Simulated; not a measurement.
# SeCs2Br6, r2SCAN: a self-consistent calculation at fixed positions

Program: an electronic-structure code (development build), plane waves with its own PAW datasets. The cell is a slab in vacuum. It was generated, and needn't be a real material.

## Input

Lengths are in Å, energies in eV and positions fractional. Keys for the starting density, mixing and convergence are left out.

```yaml
crystal:
  lattice:
    - [7.449031, 0.0, 0.0]
    - [-3.794965, -12.251007, 0.0]
    - [0.0, 0.0, 19.75590404]
  atoms:
    - { symbol: Se, position: [0.970714, 0.073891, 0.43025113] }
    - { symbol: Cs, position: [0.156333, 0.425803, 0.47355083] }
    - { symbol: Cs, position: [0.543379, 0.177353, 0.56228343] }
    - { symbol: Br, position: [0.999101, 0.648144, 0.5601218] }
    - { symbol: Br, position: [0.998782, 0.131576, 0.55683357] }
    - { symbol: Br, position: [0.672222, 0.914725, 0.48169918] }
    - { symbol: Br, position: [0.636068, 0.420832, 0.50050251] }
    - { symbol: Br, position: [0.537703, 0.621392, 0.56974887] }
    - { symbol: Br, position: [0.153642, 0.927839, 0.48438977] }
kpoints:
  mp_grid: { grid: [3, 2, 1], shift: [0.0, 0.0, 0.0] }
magnetization:
  spin_polarized: false
scf:
  occupations: { method: fermi_dirac }
  lower_state_search: "off"
hamiltonian:
  pseudopotentials: { kind: paw }
  xc: r2scan
efield:
  axis: 3
  dipole_correction: true
  amplitude: 0.088
basis:
  ecutwfc: 500
```

## Result

- Free energy: -33610.3617 eV per cell, -3734.4846 eV per atom (its zero depends on the PAW datasets)
- Energy extrapolated to zero smearing: -33610.1473 eV per cell
- Valence electrons: 76
- k-points at the start of the run: 4
- Spin: not polarised

Electrons near each atom are the smooth valence density's integral over a sphere (radii in Å: Se 1.40, Cs 1.40, Br 1.40). The spheres may overlap, only waves up to 11 Å⁻¹ are summed, and the values aren't ionic charges.

| Atom | Electrons |
|---|---|
| Se 1 | 14.58 |
| Cs 2 | 6.67 |
| Cs 3 | 6.68 |
| Br 4 | 5.84 |
| Br 5 | 5.99 |
| Br 6 | 5.87 |
| Br 7 | 6.02 |
| Br 8 | 5.83 |
| Br 9 | 5.88 |

Long-wave Fourier components of the smooth valence density, as its integral over the cell times exp(-iG·r), in electrons:

| h k l | d, Å | Re | Im |
|---|---|---|---|
| 0 0 1 | 19.756 | -70.6 | 1.62 |
| 0 1 0 | 12.251 | 11.6 | -9.34 |
| 0 1 1 | 10.412 | -12.8 | 1.96 |
| 0 1 -1 | 10.412 | -8.05 | 15.2 |
| 0 0 2 | 9.878 | 56.0 | -2.26 |
| 0 1 2 | 7.690 | 11.4 | 5.09 |
| 0 1 -2 | 7.690 | 3.25 | -17.9 |
| 1 -1 0 | 7.138 | 14.3 | 7.03 |
| 1 0 0 | 7.115 | 14.2 | 5.30 |
| 1 -1 1 | 6.713 | -7.19 | -10.5 |
| 1 -1 -1 | 6.713 | -18.8 | -1.94 |
| 1 0 1 | 6.694 | -13.9 | -12.0 |
| 1 0 -1 | 6.694 | -12.0 | 2.52 |
| 0 0 3 | 6.585 | -36.4 | 1.52 |

This state isn't known to be the ground state.
